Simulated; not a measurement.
# HYbRu3, PBE: a self-consistent calculation at fixed positions

Program: an electronic-structure code (development build), plane waves with its own PAW datasets. The cell is a known structure type with other elements put in, at an estimated volume. It was generated, and needn't be a real material.

## Input

Lengths are in Å, energies in eV and positions fractional. Keys for the starting density, mixing and convergence are left out.

```yaml
crystal:
  lattice:
    - [4.191565, 0.0, 0.0]
    - [0.0, 4.191565, 0.0]
    - [0.0, 0.0, 4.191565]
  atoms:
    - { symbol: H, position: [0.5, 0.5, 0.5] }
    - { symbol: Yb, position: [0.0, 0.0, 0.0] }
    - { symbol: Ru, position: [0.0, 0.5, 0.5] }
    - { symbol: Ru, position: [0.5, 0.0, 0.5] }
    - { symbol: Ru, position: [0.5, 0.5, 0.0] }
kpoints:
  mp_grid: { grid: [4, 4, 4], shift: [0.5, 0.5, 0.5] }
magnetization:
  spin_polarized: false
scf:
  occupations: { method: fermi_dirac }
  lower_state_search: "off"
hamiltonian:
  pseudopotentials: { kind: paw }
  xc: pbe
basis:
  ecutwfc: 420
```

## Result

- Free energy: -31445.8149 eV per cell, -6289.1630 eV per atom (its zero depends on the PAW datasets)
- Energy extrapolated to zero smearing: -31445.6623 eV per cell
- Valence electrons: 73
- k-points at the start of the run: 4
- Spin: not polarised

Electrons near each atom are the smooth valence density's integral over a sphere (radii in Å: H 0.66, Yb 1.40, Ru 1.40). The spheres may overlap, only waves up to 11 Å⁻¹ are summed, and the values aren't ionic charges.

| Atom | Electrons |
|---|---|
| H 1 | 0.62 |
| Yb 2 | 22.22 |
| Ru 3 | 14.98 |
| Ru 4 | 14.98 |
| Ru 5 | 14.98 |

Long-wave Fourier components of the smooth valence density, as its integral over the cell times exp(-iG·r), in electrons:

| h k l | d, Å | Re | Im |
|---|---|---|---|
| 0 0 1 | 4.192 | 6.39 | 0.00 |
| 0 1 0 | 4.192 | 6.39 | 0.00 |
| 1 0 0 | 4.192 | 6.39 | 0.00 |
| 0 1 1 | 2.964 | 7.31 | 0.00 |
| 0 1 -1 | 2.964 | 7.31 | 0.00 |
| 1 0 1 | 2.964 | 7.31 | 0.00 |
| 1 0 -1 | 2.964 | 7.31 | 0.00 |
| 1 1 0 | 2.964 | 7.31 | 0.00 |
| 1 -1 0 | 2.964 | 7.31 | 0.00 |
| 1 1 1 | 2.420 | 36.4 | 0.00 |
| 1 1 -1 | 2.420 | 36.4 | 0.00 |
| 1 -1 1 | 2.420 | 36.4 | 0.00 |
| 1 -1 -1 | 2.420 | 36.4 | 0.00 |
| 0 0 2 | 2.096 | 31.4 | 0.00 |

This state isn't known to be the ground state.
